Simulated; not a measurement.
# Te10Hf2, a composed functional: a self-consistent calculation at fixed positions

Program: an electronic-structure code (development build), plane waves with its own PAW datasets. The cell is strained, with displaced atoms. It was generated, and needn't be a real material.

## Input

Lengths are in Å, energies in eV and positions fractional. Keys for the starting density, mixing and convergence are left out.

```yaml
crystal:
  lattice:
    - [3.849273, 0.052828, -0.021427]
    - [1.828319, -7.310374, 0.016995]
    - [0.074024, 0.052503, -13.510402]
  atoms:
    - { symbol: Te, position: [0.673705, 0.682168, 0.750187] }
    - { symbol: Te, position: [0.355021, 0.327725, 0.243372] }
    - { symbol: Te, position: [0.227499, 0.571895, 0.551956] }
    - { symbol: Te, position: [0.813233, 0.451081, 0.071332] }
    - { symbol: Te, position: [0.795707, 0.408677, 0.442771] }
    - { symbol: Te, position: [0.268058, 0.576862, 0.941371] }
    - { symbol: Hf, position: [0.258092, 0.339389, 0.744502] }
    - { symbol: Hf, position: [0.755499, 0.616038, 0.242529] }
    - { symbol: Te, position: [0.921871, 0.140639, 0.843516] }
    - { symbol: Te, position: [0.049939, 0.863123, 0.346419] }
    - { symbol: Te, position: [0.035311, 0.861795, 0.159151] }
    - { symbol: Te, position: [0.905742, 0.163581, 0.636251] }
kpoints:
  mp_grid: { grid: [5, 3, 2], shift: [0.5, 0.5, 0.5] }
magnetization:
  spin_polarized: false
scf:
  occupations: { method: fermi_dirac }
  lower_state_search: "off"
hamiltonian:
  pseudopotentials: { kind: paw }
  xc: { exchange: rpw86, correlation: lyp }
basis:
  ecutwfc: 420
```

## Result

- Free energy: -101835.2635 eV per cell, -8486.2720 eV per atom (its zero depends on the PAW datasets)
- Energy extrapolated to zero smearing: -101835.2374 eV per cell
- Valence electrons: 212
- k-points at the start of the run: 15
- Spin: not polarised

Electrons near each atom are the smooth valence density's integral over a sphere (radii in Å: Te 1.40, Hf 1.40). The spheres may overlap, only waves up to 11 Å⁻¹ are summed, and the values aren't ionic charges.

| Atom | Electrons |
|---|---|
| Te 1 | 14.11 |
| Te 2 | 14.25 |
| Te 3 | 14.19 |
| Te 4 | 14.31 |
| Te 5 | 14.21 |
| Te 6 | 14.15 |
| Hf 7 | 24.16 |
| Hf 8 | 24.25 |
| Te 9 | 14.27 |
| Te 10 | 14.28 |
| Te 11 | 14.34 |
| Te 12 | 14.30 |

Long-wave Fourier components of the smooth valence density, as its integral over the cell times exp(-iG·r), in electrons:

| h k l | d, Å | Re | Im |
|---|---|---|---|
| 0 0 1 | 13.509 | -1.77 | -2.75 |
| 0 1 0 | 7.335 | -59.4 | -4.62 |
| 0 0 2 | 6.755 | -52.6 | -6.36 |
| 0 1 -1 | 6.466 | -38.7 | 1.12 |
| 0 1 1 | 6.426 | 35.6 | 10.9 |
| 0 1 -2 | 4.987 | -2.41 | -3.28 |
| 0 1 2 | 4.950 | -6.14 | 8.56 |
| 0 0 3 | 4.503 | -8.67 | 2.45 |
| 0 1 -3 | 3.850 | 19.7 | 1.11 |
| 0 1 3 | 3.825 | -14.3 | -2.07 |
| 1 0 0 | 3.747 | 35.9 | 5.54 |
| 1 1 0 | 3.698 | 8.99 | 0.02 |
| 0 2 0 | 3.667 | -4.03 | -1.04 |
| 1 0 1 | 3.622 | 19.6 | -5.37 |

This state isn't known to be the ground state.
